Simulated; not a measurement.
# TbRhIn5, revPBE: a self-consistent calculation at fixed positions

Program: an electronic-structure code (development build), plane waves with its own PAW datasets. The cell matches entry 4332287 of the Crystallography Open Database, at 1.007 times its volume per atom.

## Input

Lengths are in Å, energies in eV and positions fractional. Keys for the starting density, mixing and convergence are left out.

```yaml
crystal:
  lattice:
    - [4.61048849, 0.0, 0.0]
    - [0.0, 4.61048849, 0.0]
    - [0.0, 0.0, 7.45395715]
  atoms:
    - { symbol: Tb, position: [0.0, 0.0, 0.0], spin: -4.0 }
    - { symbol: Rh, position: [0.0, 0.0, 0.5], spin: 2.0 }
    - { symbol: In, position: [0.5, 0.5, 0.0] }
    - { symbol: In, position: [0.0, 0.5, 0.3019] }
    - { symbol: In, position: [0.5, 0.0, 0.3019] }
    - { symbol: In, position: [0.0, 0.5, 0.6981] }
    - { symbol: In, position: [0.5, 0.0, 0.6981] }
kpoints:
  mp_grid: { grid: [4, 4, 3], shift: [0.5, 0.5, 0.5] }
magnetization:
  spin_polarized: true
scf:
  occupations: { method: gaussian, width: 0.1392 }
  lower_state_search: "off"
hamiltonian:
  pseudopotentials: { kind: paw }
  xc: revpbe
basis:
  ecutwfc: 420
```

## Result

- Free energy: -44381.9867 eV per cell, -6340.2838 eV per atom (its zero depends on the PAW datasets)
- Valence electrons: 101
- Spin: collinear
- Total spin moment of the cell: about -5.8 μB

Electrons near each atom are the smooth valence density's integral over a sphere (radii in Å: Tb 1.40, Rh 1.40, In 1.40). The spheres may overlap, only waves up to 11 Å⁻¹ are summed, and the values aren't ionic charges. The spin moments are the program's own, from other spheres that don't overlap.

| Atom | Electrons | Spin moment, μB |
|---|---|---|
| Tb 1 | 16.81 | -5.82 |
| Rh 2 | 16.37 | 0.00 |
| In 3 | 11.50 | 0.01 |
| In 4 | 11.54 | 0.01 |
| In 5 | 11.54 | 0.01 |
| In 6 | 11.54 | 0.01 |
| In 7 | 11.54 | 0.01 |

Long-wave Fourier components of the smooth valence density, as the integral over the cell of the density times exp(-iG·r), in electrons:

| h k l | d, Å | Re | Im |
|---|---|---|---|
| 0 0 1 | 7.454 | -1.82 | 0.00 |
| 0 1 0 | 4.611 | 18.8 | 0.00 |
| 1 0 0 | 4.611 | 18.8 | 0.00 |
| 0 1 1 | 3.921 | -8.43 | 0.00 |
| 0 1 -1 | 3.921 | -8.43 | 0.00 |
| 1 0 1 | 3.921 | -8.43 | 0.00 |
| 1 0 -1 | 3.921 | -8.43 | 0.00 |
| 0 0 2 | 3.727 | 6.54 | 0.00 |
| 1 1 0 | 3.260 | -0.66 | 0.00 |
| 1 -1 0 | 3.260 | -0.66 | 0.00 |
| 1 1 1 | 2.987 | 17.9 | 0.00 |
| 1 1 -1 | 2.987 | 17.9 | 0.00 |
| 1 -1 1 | 2.987 | 17.9 | 0.00 |
| 1 -1 -1 | 2.987 | 17.9 | 0.00 |

This state isn't known to be the ground state. An open f shell has many self-consistent states, and a run often ends in a higher one.
